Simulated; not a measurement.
# I2Ba2H2, PBE: a self-consistent calculation at fixed positions

Program: an electronic-structure code (development build), plane waves with its own PAW datasets. The cell is strained, with displaced atoms. It was generated, and needn't be a real material.

## Input

Lengths are in Å, energies in eV and positions fractional. Keys for the starting density, mixing and convergence are left out.

```yaml
crystal:
  lattice:
    - [4.680559, -0.015657, -0.023782]
    - [-0.015657, 4.736468, 0.009451]
    - [-0.039093, 0.015536, 7.654077]
  atoms:
    - { symbol: I, position: [0.231939, 0.273398, 0.657453] }
    - { symbol: I, position: [0.718109, 0.760009, 0.325024] }
    - { symbol: Ba, position: [0.269808, 0.261411, 0.190147] }
    - { symbol: Ba, position: [0.782353, 0.763414, 0.823036] }
    - { symbol: H, position: [0.738937, 0.271695, 0.975755] }
    - { symbol: H, position: [0.284656, 0.771978, 0.984916] }
kpoints:
  mp_grid: { grid: [4, 4, 3], shift: [0.0, 0.5, 0.0] }
magnetization:
  spin_polarized: false
scf:
  occupations: { method: fermi_dirac, width: 0.1082 }
  lower_state_search: "off"
hamiltonian:
  pseudopotentials: { kind: paw }
  xc: pbe
basis:
  ecutwfc: 420
```

## Result

- Free energy: -26963.7779 eV per cell, -4493.9630 eV per atom (its zero depends on the PAW datasets)
- Energy extrapolated to zero smearing: -26963.7779 eV per cell
- Valence electrons: 56
- k-points at the start of the run: 24
- Spin: not polarised

Electrons near each atom are the smooth valence density's integral over a sphere (radii in Å: I 1.40, Ba 1.40, H 0.66). The spheres may overlap, only waves up to 11 Å⁻¹ are summed, and the values aren't ionic charges.

| Atom | Electrons |
|---|---|
| I 1 | 15.16 |
| I 2 | 15.17 |
| Ba 3 | 7.34 |
| Ba 4 | 7.36 |
| H 5 | 0.63 |
| H 6 | 0.63 |

Long-wave Fourier components of the smooth valence density, as its integral over the cell times exp(-iG·r), in electrons:

| h k l | d, Å | Re | Im |
|---|---|---|---|
| 0 0 1 | 7.654 | -6.93 | -0.84 |
| 0 1 0 | 4.736 | -1.06 | 0.11 |
| 1 0 0 | 4.680 | -0.98 | -0.24 |
| 0 1 1 | 4.035 | 12.8 | 0.05 |
| 0 1 -1 | 4.020 | -11.3 | 3.05 |
| 1 0 -1 | 4.011 | -11.6 | -3.28 |
| 1 0 1 | 3.975 | 12.1 | 6.56 |
| 0 0 2 | 3.827 | -16.7 | -0.32 |
| 1 -1 0 | 3.340 | 27.8 | 4.92 |
| 1 1 0 | 3.318 | -28.1 | 0.42 |
| 1 -1 -1 | 3.073 | -9.20 | -2.16 |
| 1 -1 1 | 3.050 | -8.36 | -3.91 |
| 1 1 -1 | 3.049 | 10.9 | -0.07 |
| 1 1 1 | 3.039 | 7.32 | 1.66 |

This state isn't known to be the ground state.
